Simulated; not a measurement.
# P7Ge7, PBE: a self-consistent calculation at fixed positions

Program: an electronic-structure code (development build), plane waves with its own PAW datasets. The cell is a slab in vacuum. It was generated, and needn't be a real material.

## Input

Lengths are in Å, energies in eV and positions fractional. Keys for the starting density, mixing and convergence are left out.

```yaml
crystal:
  lattice:
    - [5.167062, 0.0, 0.0]
    - [-0.005403, -3.791385, 0.0]
    - [0.0, 0.0, 28.69152148]
  atoms:
    - { symbol: P, position: [0.769481, 0.33875, 0.29444797] }
    - { symbol: P, position: [0.288236, 0.77983, 0.3577849] }
    - { symbol: P, position: [0.810231, 0.197749, 0.4298208] }
    - { symbol: P, position: [0.309478, 0.658277, 0.49437334] }
    - { symbol: P, position: [0.821189, 0.085046, 0.56384415] }
    - { symbol: P, position: [0.303869, 0.527753, 0.63352544] }
    - { symbol: P, position: [0.799642, 0.010806, 0.69106854] }
    - { symbol: Ge, position: [0.291814, 0.247142, 0.30545717] }
    - { symbol: Ge, position: [0.799027, 0.67843, 0.37496879] }
    - { symbol: Ge, position: [0.307638, 0.12991, 0.43493595] }
    - { symbol: Ge, position: [0.797487, 0.583829, 0.50143432] }
    - { symbol: Ge, position: [0.261808, 0.017875, 0.56823122] }
    - { symbol: Ge, position: [0.802132, 0.436903, 0.63591871] }
    - { symbol: Ge, position: [0.327997, 0.930134, 0.70555203] }
kpoints:
  mp_grid: { grid: [4, 5, 1], shift: [0.0, 0.5, 0.0] }
magnetization:
  spin_polarized: false
scf:
  occupations: { method: fermi_dirac }
hamiltonian:
  pseudopotentials: { kind: paw }
  xc: pbe
basis:
  ecutwfc: 420
efield:
  axis: 3
  dipole_correction: true
```

## Result

- Free energy: -35350.9301 eV per cell, -2525.0664 eV per atom (its zero depends on the PAW datasets)
- Energy extrapolated to zero smearing: -35350.8372 eV per cell
- Valence electrons: 133
- k-points at the start of the run: 11
- Spin: not polarised

Electrons near each atom are the smooth valence density's integral over a sphere (radii in Å: P 1.39, Ge 1.40). The spheres may overlap, only waves up to 11 Å⁻¹ are summed, and the values aren't ionic charges.

| Atom | Electrons |
|---|---|
| P 1 | 4.13 |
| P 2 | 4.57 |
| P 3 | 4.60 |
| P 4 | 4.53 |
| P 5 | 4.56 |
| P 6 | 4.44 |
| P 7 | 4.46 |
| Ge 8 | 12.85 |
| Ge 9 | 12.83 |
| Ge 10 | 12.84 |
| Ge 11 | 12.80 |
| Ge 12 | 12.85 |
| Ge 13 | 12.99 |
| Ge 14 | 12.59 |

Long-wave Fourier components of the smooth valence density, as its integral over the cell times exp(-iG·r), in electrons:

| h k l | d, Å | Re | Im |
|---|---|---|---|
| 0 0 1 | 28.692 | -90.5 | 0.65 |
| 0 0 2 | 14.346 | 10.0 | 0.83 |
| 0 0 3 | 9.564 | 28.3 | -2.71 |
| 0 0 4 | 7.173 | -9.65 | 2.09 |
| 0 0 5 | 5.738 | -14.7 | 0.16 |
| 1 0 0 | 5.167 | -1.77 | -7.67 |
| 1 0 1 | 5.085 | -2.50 | 0.27 |
| 1 0 -1 | 5.085 | -1.08 | 0.92 |
| 1 0 2 | 4.861 | 7.67 | 6.76 |
| 1 0 -2 | 4.861 | 4.84 | 10.7 |
| 0 0 6 | 4.782 | 7.85 | -0.75 |
| 1 0 3 | 4.546 | -2.18 | 1.27 |
| 1 0 -3 | 4.546 | -3.44 | -7.92 |
| 1 0 4 | 4.192 | -10.7 | -14.4 |

This state isn't known to be the ground state.
